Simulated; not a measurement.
# Y4Si4Mg4, PBE: a self-consistent calculation at fixed positions

Program: an electronic-structure code (development build), plane waves with its own PAW datasets. The cell is a known structure type with other elements put in, then strained and with its atoms displaced. It was generated, and needn't be a real material.

## Input

Lengths are in Å, energies in eV and positions fractional. Keys for the starting density, mixing and convergence are left out.

```yaml
crystal:
  lattice:
    - [7.819839, 0.050765, -0.087006]
    - [0.030066, 4.55778, 0.037819]
    - [-0.096779, 0.071029, 8.702042]
  atoms:
    - { symbol: "Y", position: [0.024799, 0.220307, 0.708169] }
    - { symbol: "Y", position: [0.443674, 0.732438, 0.203927] }
    - { symbol: "Y", position: [0.542005, 0.285759, 0.825278] }
    - { symbol: "Y", position: [0.977043, 0.713368, 0.314437] }
    - { symbol: Si, position: [0.291304, 0.27724, 0.357407] }
    - { symbol: Si, position: [0.227988, 0.761012, 0.893306] }
    - { symbol: Si, position: [0.776455, 0.27155, 0.143611] }
    - { symbol: Si, position: [0.701724, 0.791068, 0.62891] }
    - { symbol: Mg, position: [0.138593, 0.247516, 0.088749] }
    - { symbol: Mg, position: [0.371768, 0.754228, 0.568278] }
    - { symbol: Mg, position: [0.660557, 0.23053, 0.435885] }
    - { symbol: Mg, position: [0.864486, 0.749252, 0.932694] }
kpoints:
  mp_grid: { grid: [3, 4, 2], shift: [0.0, 0.0, 0.5] }
magnetization:
  spin_polarized: false
scf:
  occupations: { method: methfessel_paxton, width: 0.2834 }
  lower_state_search: "off"
hamiltonian:
  pseudopotentials: { kind: paw }
  xc: pbe
basis:
  ecutwfc: 420
```

## Result

- Free energy: -25636.5668 eV per cell, -2136.3806 eV per atom (its zero depends on the PAW datasets)
- Energy extrapolated to zero smearing: -25636.5689 eV per cell
- Valence electrons: 100
- k-points at the start of the run: 12
- Spin: not polarised

Electrons near each atom are the smooth valence density's integral over a sphere (radii in Å: Y 1.40, Si 1.40, Mg 1.40). The spheres may overlap, only waves up to 11 Å⁻¹ are summed, and the values aren't ionic charges.

| Atom | Electrons |
|---|---|
| Y 1 | 8.73 |
| Y 2 | 8.81 |
| Y 3 | 8.72 |
| Y 4 | 8.75 |
| Si 5 | 3.20 |
| Si 6 | 3.07 |
| Si 7 | 3.09 |
| Si 8 | 3.15 |
| Mg 9 | 8.97 |
| Mg 10 | 8.89 |
| Mg 11 | 8.93 |
| Mg 12 | 8.88 |

Long-wave Fourier components of the smooth valence density, as its integral over the cell times exp(-iG·r), in electrons:

| h k l | d, Å | Re | Im |
|---|---|---|---|
| 0 0 1 | 8.700 | 0.53 | -1.92 |
| 1 0 0 | 7.818 | 0.58 | 0.06 |
| 1 0 -1 | 5.881 | 13.5 | -0.62 |
| 1 0 1 | 5.751 | 6.72 | -2.16 |
| 0 1 0 | 4.557 | -1.50 | 0.12 |
| 0 0 2 | 4.350 | -2.46 | 1.99 |
| 0 1 1 | 4.065 | 3.66 | 1.52 |
| 0 1 -1 | 4.009 | -7.29 | -3.92 |
| 1 1 0 | 3.960 | 3.85 | -0.90 |
| 1 -1 0 | 3.914 | -1.45 | 1.73 |
| 2 0 0 | 3.909 | 10.5 | 1.64 |
| 1 0 -2 | 3.838 | 13.5 | 2.62 |
| 1 0 2 | 3.765 | -17.4 | 2.98 |
| 1 1 1 | 3.608 | -12.3 | 3.04 |

This state isn't known to be the ground state.
